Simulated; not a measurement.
# O2, LDA: a self-consistent calculation at fixed positions

Program: an electronic-structure code (development build), plane waves with its own PAW datasets. The system is an isolated atom, molecule or cluster in a periodic box.

## Input

Lengths are in Å, energies in eV and positions fractional. Keys for the starting density, mixing and convergence are left out.

```yaml
crystal:
  lattice:
    - [13.190876, 0.0, 0.0]
    - [0.0, 11.152997, 0.0]
    - [0.0, 0.0, 12.158819]
  atoms:
    - { symbol: O, position: [0.31628, 0.101882, 0.239947] }
    - { symbol: O, position: [0.40717, 0.03313, 0.284314] }
kpoints:
  mp_grid: { grid: [1, 1, 1], shift: [0.0, 0.0, 0.0] }
magnetization:
  spin_polarized: false
scf:
  occupations: { method: fermi_dirac }
  lower_state_search: "off"
hamiltonian:
  pseudopotentials: { kind: paw }
  xc: lda
basis:
  ecutwfc: 420
```

## Result

- Free energy: -1101.9377 eV per cell, -550.9688 eV per atom (its zero depends on the PAW datasets)
- Energy extrapolated to zero smearing: -1101.7991 eV per cell
- Valence electrons: 12
- k-points at the start of the run: 1
- Spin: not polarised

Electrons near each atom are the smooth valence density's integral over a sphere (radii in Å: O 0.95). The spheres may overlap, only waves up to 11 Å⁻¹ are summed, and the values aren't ionic charges.

| Atom | Electrons |
|---|---|
| O 1 | 5.23 |
| O 2 | 5.23 |

Long-wave Fourier components of the smooth valence density, as its integral over the cell times exp(-iG·r), in electrons:

| h k l | d, Å | Re | Im |
|---|---|---|---|
| 1 0 0 | 13.191 | -7.29 | -8.62 |
| 0 0 1 | 12.159 | -0.88 | -11.6 |
| 0 1 0 | 11.153 | 10.4 | -4.69 |
| 1 0 1 | 8.940 | -7.46 | 7.35 |
| 1 0 -1 | 8.940 | 9.21 | -6.65 |
| 1 1 0 | 8.517 | -10.3 | -4.90 |
| 1 -1 0 | 8.517 | -2.75 | -9.65 |
| 0 1 1 | 8.219 | -5.45 | -9.96 |
| 0 1 -1 | 8.219 | 3.64 | 10.0 |
| 1 1 1 | 6.976 | -3.93 | 10.2 |
| 1 1 -1 | 6.976 | 5.54 | -9.65 |
| 1 -1 1 | 6.976 | -8.42 | 3.11 |
| 1 -1 -1 | 6.976 | 10.2 | -2.09 |
| 2 0 0 | 6.595 | -1.55 | 9.20 |

This state isn't known to be the ground state.
